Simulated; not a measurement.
# Ca2Mo2O8, PBE: a self-consistent calculation at fixed positions

Program: an electronic-structure code (development build), plane waves with its own PAW datasets. The cell matches entry 8100225 of the Crystallography Open Database, at 1.000 times its volume per atom.

## Input

Lengths are in Å, energies in eV and positions fractional. Keys for the starting density, mixing and convergence are left out.

```yaml
crystal:
  lattice:
    - [-2.55976, 5.38415, 2.55384]
    - [2.47444, -5.38415, 2.55384]
    - [2.55976, 5.38415, -2.55384]
  atoms:
    - { symbol: Ca, position: [0.6117, 0.25, 0.8617], spin: 0.0 }
    - { symbol: Ca, position: [0.3883, 0.75, 0.1383], spin: 0.0 }
    - { symbol: Mo, position: [0.1216, 0.25, 0.3716], spin: 2.0 }
    - { symbol: Mo, position: [0.8784, 0.75, 0.6284], spin: 2.0 }
    - { symbol: O, position: [0.1755, 0.118, 0.8695], spin: 0.0 }
    - { symbol: O, position: [0.7515, 0.382, 0.5575], spin: 0.0 }
    - { symbol: O, position: [0.8245, 0.882, 0.1305], spin: 0.0 }
    - { symbol: O, position: [0.2485, 0.618, 0.4425], spin: 0.0 }
    - { symbol: O, position: [0.0418, 0.324, 0.7178], spin: 0.0 }
    - { symbol: O, position: [0.3938, 0.176, 0.2178], spin: 0.0 }
    - { symbol: O, position: [0.9582, 0.676, 0.2822], spin: 0.0 }
    - { symbol: O, position: [0.6062, 0.824, 0.7822], spin: 0.0 }
kpoints:
  mp_grid: { grid: [4, 5, 4], shift: [0.5, 0.5, 0.5] }
magnetization:
  spin_polarized: true
scf:
  occupations: { method: cold, width: 0.0455 }
hamiltonian:
  pseudopotentials: { kind: paw }
  xc: pbe
basis:
  ecutwfc: 420
```

## Result

- Free energy: -18091.5864 eV per cell, -1507.6322 eV per atom (its zero depends on the PAW datasets)
- Energy extrapolated to zero smearing: -18091.5864 eV per cell
- Valence electrons: 96
- k-points at the start of the run: 40
- Spin: collinear, with every site's spin moment under 0.01 μB

Electrons near each atom are the smooth valence density's integral over a sphere (radii in Å: Ca 1.40, Mo 1.40, O 0.95). The spheres may overlap, only waves up to 11 Å⁻¹ are summed, and the values aren't ionic charges.

| Atom | Electrons |
|---|---|
| Ca 1 | 8.65 |
| Ca 2 | 8.65 |
| Mo 3 | 15.12 |
| Mo 4 | 15.12 |
| O 5 | 6.02 |
| O 6 | 6.02 |
| O 7 | 6.02 |
| O 8 | 6.02 |
| O 9 | 5.71 |
| O 10 | 5.71 |
| O 11 | 5.71 |
| O 12 | 5.71 |

Long-wave Fourier components of the smooth valence density, as the integral over the cell of the density times exp(-iG·r), in electrons:

| h k l | d, Å | Re | Im |
|---|---|---|---|
| 1 -1 1 | 5.384 | 2.74 | 0.00 |
| 1 0 0 | 4.615 | 10.4 | 0.00 |
| 0 1 -1 | 4.615 | 10.4 | 0.00 |
| 0 0 1 | 4.560 | -7.27 | 0.00 |
| 1 -1 0 | 4.560 | 7.27 | 0.00 |
| 0 1 -2 | 3.002 | -27.3 | 0.00 |
| 2 -1 0 | 3.002 | 27.3 | 0.00 |
| 1 0 1 | 2.967 | -26.9 | 0.00 |
| 1 -2 1 | 2.967 | 26.9 | 0.00 |
| 2 -1 1 | 2.937 | -5.39 | 0.00 |
| 1 -2 2 | 2.937 | -5.39 | 0.00 |
| 1 -1 2 | 2.922 | -7.74 | 0.00 |
| 2 -2 1 | 2.922 | 7.74 | 0.00 |
| 2 -2 2 | 2.692 | -1.50 | 0.00 |

This state isn't known to be the ground state.
